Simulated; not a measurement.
# Rh2Zr2, PBE: a self-consistent calculation at fixed positions

Program: an electronic-structure code (development build), plane waves with its own PAW datasets. The cell matches entry 1523941 of the Crystallography Open Database, at 1.034 times its volume per atom.

## Input

Lengths are in Å, energies in eV and positions fractional. Keys for the starting density, mixing and convergence are left out.

```yaml
crystal:
  lattice:
    - [3.29127999, 0.0, 3.29127999]
    - [0.0, 3.29127999, 0.0]
    - [3.29127999, 0.0, -3.29127999]
  atoms:
    - { symbol: Rh, position: [0.0, 0.0, 0.0] }
    - { symbol: Rh, position: [0.5, 0.0, 0.5] }
    - { symbol: Zr, position: [0.0, 0.5, 0.5] }
    - { symbol: Zr, position: [0.5, 0.5, 0.0] }
kpoints:
  mp_grid: { grid: [4, 6, 4], shift: [0.5, 0.0, 0.5] }
magnetization:
  spin_polarized: false
scf:
  occupations: { method: fermi_dirac }
hamiltonian:
  pseudopotentials: { kind: paw }
  xc: pbe
basis:
  ecutwfc: 420
```

## Result

- Free energy: -21176.5703 eV per cell, -5294.1426 eV per atom (its zero depends on the PAW datasets)
- Energy extrapolated to zero smearing: -21176.5194 eV per cell
- Valence electrons: 58
- k-points at the start of the run: 12
- Spin: not polarised

Electrons near each atom are the smooth valence density's integral over a sphere (radii in Å: Rh 1.40, Zr 1.40). The spheres may overlap, only waves up to 11 Å⁻¹ are summed, and the values aren't ionic charges.

| Atom | Electrons |
|---|---|
| Rh 1 | 16.35 |
| Rh 2 | 16.35 |
| Zr 3 | 10.08 |
| Zr 4 | 10.08 |

Long-wave Fourier components of the smooth valence density, as its integral over the cell times exp(-iG·r), in electrons:

| h k l | d, Å | Re | Im |
|---|---|---|---|
| 1 0 1 | 3.291 | 10.0 | 0.00 |
| 1 0 -1 | 3.291 | 10.0 | 0.00 |
| 0 1 0 | 3.291 | 10.0 | 0.00 |
| 0 0 2 | 2.327 | 24.7 | 0.00 |
| 1 1 1 | 2.327 | 24.7 | 0.00 |
| 1 1 -1 | 2.327 | 24.7 | 0.00 |
| 1 -1 1 | 2.327 | 24.7 | 0.00 |
| 1 -1 -1 | 2.327 | 24.7 | 0.00 |
| 2 0 0 | 2.327 | 24.7 | 0.00 |
| 0 1 2 | 1.900 | 6.42 | 0.00 |
| 0 1 -2 | 1.900 | 6.42 | 0.00 |
| 2 1 0 | 1.900 | 6.42 | 0.00 |
| 2 -1 0 | 1.900 | 6.42 | 0.00 |
| 2 0 2 | 1.646 | 13.2 | 0.00 |

This state isn't known to be the ground state.
